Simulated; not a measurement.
# K2Sb2Rh2, PBE0: a self-consistent calculation at fixed positions

Program: an electronic-structure code (development build), plane waves with its own PAW datasets. The cell is a known structure type with other elements put in, then strained and with its atoms displaced. It was generated, and needn't be a real material.

## Input

Lengths are in Å, energies in eV and positions fractional. Keys for the starting density, mixing and convergence are left out.

```yaml
crystal:
  lattice:
    - [4.685041, -0.045001, 0.016983]
    - [-0.045001, 4.469727, 0.015769]
    - [0.029794, 0.027665, 8.168343]
  atoms:
    - { symbol: K, position: [0.965034, 0.518746, 0.651739], spin: 0.0 }
    - { symbol: K, position: [0.476297, 0.036588, 0.347177], spin: 0.0 }
    - { symbol: Sb, position: [0.003134, 0.495962, 0.209755], spin: 0.0 }
    - { symbol: Sb, position: [0.525657, 0.993527, 0.830558], spin: 0.0 }
    - { symbol: Rh, position: [0.980424, 0.034737, 0.004378], spin: 1.0 }
    - { symbol: Rh, position: [0.499718, 0.482231, 0.004268], spin: 1.0 }
kpoints:
  mp_grid: { grid: [4, 4, 3], shift: [0, 0, 0] }
magnetization:
  spin_polarized: true
scf:
  occupations: { method: fermi_dirac }
hamiltonian:
  pseudopotentials: { kind: paw }
  xc: pbe0
basis:
  ecutwfc: 420
```

## Result

- Free energy: -28863.8068 eV per cell, -4810.6345 eV per atom (its zero depends on the PAW datasets)
- Energy extrapolated to zero smearing: -28863.7964 eV per cell
- Valence electrons: 82
- k-points at the start of the run: 26
- Spin: collinear
- Total spin moment of the cell: about 0.8 μB

Electrons near each atom are the smooth valence density's integral over a sphere (radii in Å: K 1.40, Sb 1.40, Rh 1.40). The spheres may overlap, only waves up to 11 Å⁻¹ are summed, and the values aren't ionic charges. The spin moments are the program's own, from other spheres that don't overlap.

| Atom | Electrons | Spin moment, μB |
|---|---|---|
| K 1 | 7.85 | 0.00 |
| K 2 | 7.87 | 0.01 |
| Sb 3 | 13.09 | 0.02 |
| Sb 4 | 13.18 | -0.01 |
| Rh 5 | 16.11 | 0.34 |
| Rh 6 | 16.11 | 0.34 |

Long-wave Fourier components of the smooth valence density, as its integral over the cell times exp(-iG·r), in electrons:

| h k l | d, Å | Re | Im |
|---|---|---|---|
| 0 0 1 | 8.168 | 32.8 | -2.22 |
| 1 0 0 | 4.684 | -0.02 | 3.84 |
| 0 1 0 | 4.469 | -0.39 | -5.06 |
| 0 0 2 | 4.084 | 6.25 | 2.62 |
| 1 0 1 | 4.077 | -6.16 | -7.86 |
| 1 0 -1 | 4.051 | 0.99 | 12.1 |
| 0 1 1 | 3.932 | -0.12 | 6.16 |
| 0 1 -1 | 3.909 | 4.87 | -13.6 |
| 1 -1 0 | 3.266 | -6.75 | 1.14 |
| 1 1 0 | 3.202 | -6.80 | 1.18 |
| 1 0 2 | 3.090 | -2.62 | -20.8 |
| 1 0 -2 | 3.067 | -3.67 | 21.9 |
| 1 -1 1 | 3.032 | 18.8 | 5.86 |
| 1 -1 -1 | 3.032 | 21.4 | 5.13 |

This state isn't known to be the ground state.
